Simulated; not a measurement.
# Si4O8, PBE: a self-consistent calculation at fixed positions

Program: an electronic-structure code (development build), plane waves with its own PAW datasets. The cell matches entry 9006298 of the Crystallography Open Database, at 0.984 times its volume per atom.

## Input

Lengths are in Å, energies in eV and positions fractional. Keys for the starting density, mixing and convergence are left out.

```yaml
crystal:
  lattice:
    - [5.07060718, 0.0, 0.0]
    - [0.55686168, 5.23742598, 0.0]
    - [-2.08833822, -2.26362129, 6.19966768]
  atoms:
    - { symbol: Si, position: [0.13461, 0.29869, 0.23439] }
    - { symbol: Si, position: [0.61791, 0.28429, 0.59542] }
    - { symbol: Si, position: [0.55239, 0.36908, 0.04434] }
    - { symbol: Si, position: [0.82673, 0.72167, 0.45675] }
    - { symbol: O, position: [0.10729, 0.61244, 0.38526] }
    - { symbol: O, position: [0.84186, 0.04196, 0.59954] }
    - { symbol: O, position: [0.26716, 0.26269, 0.04211] }
    - { symbol: O, position: [0.59523, 0.66732, 0.22804] }
    - { symbol: O, position: [0.81718, 0.18433, 0.12257] }
    - { symbol: O, position: [0.34158, 0.15975, 0.39651] }
    - { symbol: O, position: [0.75255, 0.53776, 0.5771] }
    - { symbol: O, position: [0.53106, 0.39156, 0.81529] }
kpoints:
  mp_grid: { grid: [4, 4, 3], shift: [0.0, 0.5, 0.5] }
magnetization:
  spin_polarized: true
scf:
  occupations: { method: fermi_dirac }
hamiltonian:
  pseudopotentials: { kind: paw }
  xc: pbe
total_charge: 1
basis:
  ecutwfc: 420
```

## Result

- Free energy: -7096.7949 eV per cell, -591.3996 eV per atom (its zero depends on the PAW datasets)
- Energy extrapolated to zero smearing: -7096.7064 eV per cell
- Valence electrons: 63
- k-points at the start of the run: 24
- Spin: collinear
- Total spin moment of the cell: about 0.6 μB

Electrons near each atom are the smooth valence density's integral over a sphere (radii in Å: Si 1.40, O 0.95). The spheres may overlap, only waves up to 11 Å⁻¹ are summed, and the values aren't ionic charges. The spin moments are the program's own, from other spheres that don't overlap.

| Atom | Electrons | Spin moment, μB |
|---|---|---|
| Si 1 | 7.25 | 0.00 |
| Si 2 | 7.22 | 0.00 |
| Si 3 | 7.35 | 0.00 |
| Si 4 | 7.29 | 0.00 |
| O 5 | 5.91 | 0.09 |
| O 6 | 5.93 | 0.03 |
| O 7 | 5.94 | 0.05 |
| O 8 | 5.93 | 0.10 |
| O 9 | 5.91 | 0.02 |
| O 10 | 5.91 | 0.07 |
| O 11 | 5.93 | 0.05 |
| O 12 | 5.95 | 0.04 |

Long-wave Fourier components of the smooth valence density, as its integral over the cell times exp(-iG·r), in electrons:

| h k l | d, Å | Re | Im |
|---|---|---|---|
| 0 0 1 | 6.200 | -7.69 | -9.64 |
| 0 1 0 | 4.920 | -9.37 | -13.9 |
| 1 0 0 | 4.834 | -5.00 | 8.12 |
| 0 1 -1 | 4.722 | -2.39 | -10.2 |
| 1 0 -1 | 4.479 | 1.22 | -2.46 |
| 1 1 -1 | 3.811 | 9.01 | -11.2 |
| 1 -1 0 | 3.452 | 10.3 | -4.68 |
| 1 1 0 | 3.444 | 0.39 | 2.74 |
| 1 0 1 | 3.376 | -11.5 | -6.14 |
| 0 1 1 | 3.337 | 1.90 | -8.83 |
| 0 1 -2 | 3.156 | 7.96 | -0.81 |
| 0 0 2 | 3.100 | 3.39 | -5.00 |
| 1 1 -2 | 3.079 | 1.14 | 12.1 |
| 1 -1 1 | 3.066 | 9.13 | 7.26 |

This state isn't known to be the ground state.
